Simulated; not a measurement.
# Pd2Pb4F6MoNa, PBE: a self-consistent calculation at fixed positions

Program: an electronic-structure code (development build), plane waves with its own PAW datasets. The cell is a stack of two films. It was generated, and needn't be a real material.

## Input

Lengths are in Å, energies in eV and positions fractional. Keys for the starting density, mixing and convergence are left out.

```yaml
crystal:
  lattice:
    - [5.779711, -0.087901, 0.024038]
    - [-2.875502, 5.22905, -0.082484]
    - [0.041731, -0.140599, 9.879676]
  atoms:
    - { symbol: Pd, position: [0.563216, 0.28959, 0.043806] }
    - { symbol: Pd, position: [0.084459, 0.796867, 0.040735] }
    - { symbol: Pb, position: [0.576729, 0.778506, 0.441063] }
    - { symbol: Pb, position: [0.23124, 0.103337, 0.282472] }
    - { symbol: Pb, position: [0.577098, 0.786934, 0.127261] }
    - { symbol: Pb, position: [0.910683, 0.431826, 0.27975] }
    - { symbol: F, position: [0.876594, 0.701255, 0.709269] }
    - { symbol: F, position: [0.748175, 0.846937, 0.916359] }
    - { symbol: F, position: [0.313124, 0.403883, 0.915482] }
    - { symbol: F, position: [0.473796, 0.284366, 0.70409] }
    - { symbol: F, position: [0.749244, 0.415441, 0.903912] }
    - { symbol: F, position: [0.448675, 0.690985, 0.708507] }
    - { symbol: Mo, position: [0.610178, 0.562069, 0.809941] }
    - { symbol: Na, position: [0.284999, 0.906457, 0.563483] }
kpoints:
  mp_grid: { grid: [4, 4, 2], shift: [0.0, 0.0, 0.5] }
magnetization:
  spin_polarized: false
scf:
  occupations: { method: fermi_dirac }
  lower_state_search: "off"
hamiltonian:
  pseudopotentials: { kind: paw }
  xc: pbe
basis:
  ecutwfc: 420
```

## Result

- Free energy: -72857.5354 eV per cell, -5204.1097 eV per atom (its zero depends on the PAW datasets)
- Energy extrapolated to zero smearing: -72857.4037 eV per cell
- Valence electrons: 157
- k-points at the start of the run: 16
- Spin: not polarised

Electrons near each atom are the smooth valence density's integral over a sphere (radii in Å: Pd 1.40, Pb 1.40, F 0.96, Mo 1.40, Na 1.40). The spheres may overlap, only waves up to 11 Å⁻¹ are summed, and the values aren't ionic charges.

| Atom | Electrons |
|---|---|
| Pd 1 | 18.05 |
| Pd 2 | 17.17 |
| Pb 3 | 12.00 |
| Pb 4 | 12.01 |
| Pb 5 | 12.00 |
| Pb 6 | 11.94 |
| F 7 | 6.91 |
| F 8 | 6.85 |
| F 9 | 6.80 |
| F 10 | 6.84 |
| F 11 | 7.10 |
| F 12 | 6.81 |
| Mo 13 | 15.87 |
| Na 14 | 8.41 |

Long-wave Fourier components of the smooth valence density, as its integral over the cell times exp(-iG·r), in electrons:

| h k l | d, Å | Re | Im |
|---|---|---|---|
| 0 0 1 | 9.877 | 34.0 | -2.84 |
| 0 1 0 | 5.183 | -12.4 | 22.8 |
| 1 -1 0 | 5.075 | 14.5 | -30.5 |
| 1 0 0 | 5.022 | -30.1 | 10.6 |
| 0 0 2 | 4.938 | 3.50 | -1.66 |
| 0 1 -1 | 4.643 | -3.47 | 11.5 |
| 1 -1 1 | 4.552 | 11.2 | -4.28 |
| 0 1 1 | 4.538 | -22.4 | -22.3 |
| 1 0 -1 | 4.488 | 6.27 | 28.5 |
| 1 -1 -1 | 4.476 | 3.79 | -38.5 |
| 1 0 1 | 4.465 | -9.78 | -3.51 |
| 0 1 -2 | 3.626 | 4.78 | 24.3 |
| 1 -1 2 | 3.576 | -23.2 | 8.45 |
| 1 0 -2 | 3.532 | 6.45 | -7.49 |

This state isn't known to be the ground state.
